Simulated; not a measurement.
# TlNa2, a composed functional: a self-consistent calculation at fixed positions

Program: an electronic-structure code (development build), plane waves with its own PAW datasets. The cell is a known structure type with other elements put in, at an estimated volume. It was generated, and needn't be a real material.

## Input

Lengths are in Å, energies in eV and positions fractional. Keys for the starting density, mixing and convergence are left out.

```yaml
crystal:
  lattice:
    - [0.0, 3.628194, 3.628194]
    - [3.628194, 0.0, 3.628194]
    - [3.628194, 3.628194, 0.0]
  atoms:
    - { symbol: Tl, position: [0.0, 0.0, 0.0] }
    - { symbol: Na, position: [0.25, 0.25, 0.25] }
    - { symbol: Na, position: [0.75, 0.75, 0.75] }
kpoints:
  mp_grid: { grid: [4, 4, 4], shift: [0.0, 0.0, 0.0] }
magnetization:
  spin_polarized: false
scf:
  occupations: { method: cold, width: 0.1019 }
  lower_state_search: "off"
hamiltonian:
  pseudopotentials: { kind: paw }
  xc: { exchange: { slater: 0.62, pbe: 0.38 }, correlation: pbe }
basis:
  ecutwfc: 420
```

## Result

- Free energy: -14133.7525 eV per cell, -4711.2508 eV per atom (its zero depends on the PAW datasets)
- Energy extrapolated to zero smearing: -14133.7498 eV per cell
- Valence electrons: 31
- k-points at the start of the run: 8
- Spin: not polarised

Electrons near each atom are the smooth valence density's integral over a sphere (radii in Å: Tl 1.40, Na 1.40). The spheres may overlap, only waves up to 11 Å⁻¹ are summed, and the values aren't ionic charges.

| Atom | Electrons |
|---|---|
| Tl 1 | 11.27 |
| Na 2 | 8.30 |
| Na 3 | 8.30 |

Long-wave Fourier components of the smooth valence density, as its integral over the cell times exp(-iG·r), in electrons:

| h k l | d, Å | Re | Im |
|---|---|---|---|
| 0 0 1 | 4.189 | 9.09 | 0.00 |
| 0 1 0 | 4.189 | 9.09 | 0.00 |
| 1 0 0 | 4.189 | 9.09 | 0.00 |
| 1 1 1 | 4.189 | 9.09 | 0.00 |
| 0 1 1 | 3.628 | -5.95 | 0.00 |
| 1 0 1 | 3.628 | -5.95 | 0.00 |
| 1 1 0 | 3.628 | -5.95 | 0.00 |
| 1 2 1 | 2.566 | 18.0 | 0.00 |
| 2 1 1 | 2.566 | 18.0 | 0.00 |
| 0 1 -1 | 2.566 | 18.0 | 0.00 |
| 1 0 -1 | 2.566 | 18.0 | 0.00 |
| 1 1 2 | 2.566 | 18.0 | 0.00 |
| 1 -1 0 | 2.566 | 18.0 | 0.00 |
| 0 2 1 | 2.188 | 4.44 | 0.00 |

This state isn't known to be the ground state.
